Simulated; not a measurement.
# O3TiLa, HSE06: a self-consistent calculation at fixed positions

Program: an electronic-structure code (development build), plane waves with its own PAW datasets. The cell is strained, with displaced atoms. It was generated, and needn't be a real material.

## Input

Lengths are in Å, energies in eV and positions fractional. Keys for the starting density, mixing and convergence are left out.

```yaml
crystal:
  lattice:
    - [3.872466, 0.000155, 0.000198]
    - [0.000155, 3.872027, -1.1e-05]
    - [0.000198, -1.1e-05, 3.872359]
  atoms:
    - { symbol: O, position: [0.513645, 0.453841, 0.058373] }
    - { symbol: O, position: [0.00302, 0.54605, 0.510499] }
    - { symbol: O, position: [0.478784, 0.018827, 0.534893] }
    - { symbol: Ti, position: [0.458568, 0.483135, 0.5295], spin: 1.0 }
    - { symbol: La, position: [0.007156, 0.027032, 0.012982] }
kpoints:
  mp_grid: { grid: [5, 5, 5], shift: [0, 0, 0] }
magnetization:
  spin_polarized: true
scf:
  occupations: { method: gaussian, width: 0.019 }
hamiltonian:
  pseudopotentials: { kind: paw }
  xc: hse06
basis:
  ecutwfc: 420
```

## Result

- Free energy: -10463.0490 eV per cell, -2092.6098 eV per atom (its zero depends on the PAW datasets)
- Energy extrapolated to zero smearing: -10463.0489 eV per cell
- Valence electrons: 41
- k-points at the start of the run: 63
- Spin: collinear
- Total spin moment of the cell: about 1.0 μB

Electrons near each atom are the smooth valence density's integral over a sphere (radii in Å: O 0.95, Ti 1.40, La 1.40). The spheres may overlap, only waves up to 11 Å⁻¹ are summed, and the values aren't ionic charges. The spin moments are the program's own, from other spheres that don't overlap.

| Atom | Electrons | Spin moment, μB |
|---|---|---|
| O 1 | 5.84 | 0.02 |
| O 2 | 5.84 | -0.01 |
| O 3 | 5.85 | 0.00 |
| Ti 4 | 12.74 | 0.49 |
| La 5 | 8.13 | 0.06 |

Long-wave Fourier components of the smooth valence density, as its integral over the cell times exp(-iG·r), in electrons:

| h k l | d, Å | Re | Im |
|---|---|---|---|
| 1 0 0 | 3.873 | -7.77 | -2.85 |
| 0 0 1 | 3.872 | -8.11 | 0.73 |
| 0 1 0 | 3.872 | -7.71 | -2.52 |
| 1 0 1 | 2.738 | 6.26 | 1.98 |
| 1 1 0 | 2.738 | 5.35 | 3.83 |
| 1 0 -1 | 2.738 | 5.06 | 3.15 |
| 0 1 -1 | 2.738 | 6.33 | -2.39 |
| 0 1 1 | 2.738 | 5.71 | -1.13 |
| 1 -1 0 | 2.738 | 5.84 | -2.34 |
| 1 1 1 | 2.236 | 6.81 | -4.23 |
| 1 -1 1 | 2.236 | 6.10 | -1.31 |
| 1 1 -1 | 2.236 | 7.25 | -1.28 |
| 1 -1 -1 | 2.236 | 6.81 | 1.29 |
| 2 0 0 | 1.936 | 13.9 | 2.35 |

This state isn't known to be the ground state. A hybrid can settle in a wrong state on a partly filled d or f shell, so these values are doubtful.
